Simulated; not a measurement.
# TlAlF4, LC-ωPBE: a self-consistent calculation at fixed positions

Program: an electronic-structure code (development build), plane waves with its own PAW datasets. The cell is strained, with displaced atoms. It was generated, and needn't be a real material.

## Input

Lengths are in Å, energies in eV and positions fractional. Keys for the starting density, mixing and convergence are left out.

```yaml
crystal:
  lattice:
    - [3.601089, -0.029512, -0.017485]
    - [-0.029512, 3.552443, -0.015759]
    - [-0.030852, -0.027808, 6.19649]
  atoms:
    - { symbol: Tl, position: [0.996975, 0.976373, 0.005292] }
    - { symbol: Al, position: [0.463151, 0.496181, 0.492733] }
    - { symbol: F, position: [0.527839, 0.996218, 0.500152] }
    - { symbol: F, position: [0.995038, 0.522158, 0.483217] }
    - { symbol: F, position: [0.548601, 0.468905, 0.218835] }
    - { symbol: F, position: [0.49562, 0.518031, 0.804088] }
kpoints:
  mp_grid: { grid: [3, 3, 2], shift: [0, 0, 0] }
magnetization:
  spin_polarized: false
scf:
  occupations: { method: fermi_dirac, width: 0.0902 }
hamiltonian:
  pseudopotentials: { kind: paw }
  xc: lc_wpbe
basis:
  ecutwfc: 420
```

## Result

The hybrid ran on the mesh above. Its free energy and density were then corrected to a 5×5×3 mesh, by adding the change that a PBE run showed between the two meshes.

- Free energy: -15216.6123 eV per cell, -2536.1021 eV per atom (its zero depends on the PAW datasets)
- Valence electrons: 44
- k-points at the start of the run: 10
- Spin: not polarised

Electrons near each atom are the smooth valence density's integral over a sphere (radii in Å: Tl 1.40, Al 1.40, F 0.96). The spheres may overlap, only waves up to 11 Å⁻¹ are summed, and the values aren't ionic charges.

| Atom | Electrons |
|---|---|
| Tl 1 | 11.12 |
| Al 2 | 4.89 |
| F 3 | 6.85 |
| F 4 | 6.86 |
| F 5 | 6.80 |
| F 6 | 6.74 |

Long-wave Fourier components of the smooth valence density, as its integral over the cell times exp(-iG·r), in electrons:

| h k l | d, Å | Re | Im |
|---|---|---|---|
| 0 0 1 | 6.196 | -0.70 | -1.40 |
| 1 0 0 | 3.601 | -4.17 | 2.81 |
| 0 1 0 | 3.552 | -4.43 | 1.65 |
| 1 0 -1 | 3.127 | 2.85 | 0.21 |
| 1 0 1 | 3.100 | 6.46 | -1.48 |
| 0 0 2 | 3.098 | 9.07 | 2.13 |
| 0 1 -1 | 3.094 | 6.07 | -0.38 |
| 0 1 1 | 3.070 | 2.89 | 0.66 |
| 1 -1 0 | 2.550 | 5.34 | -2.24 |
| 1 1 0 | 2.508 | 5.71 | 1.30 |
| 1 0 -2 | 2.360 | 12.3 | 0.41 |
| 1 -1 -1 | 2.358 | 19.6 | -1.67 |
| 1 -1 1 | 2.357 | 13.7 | -0.44 |
| 0 1 -2 | 2.345 | 13.8 | 4.44 |

This state isn't known to be the ground state.
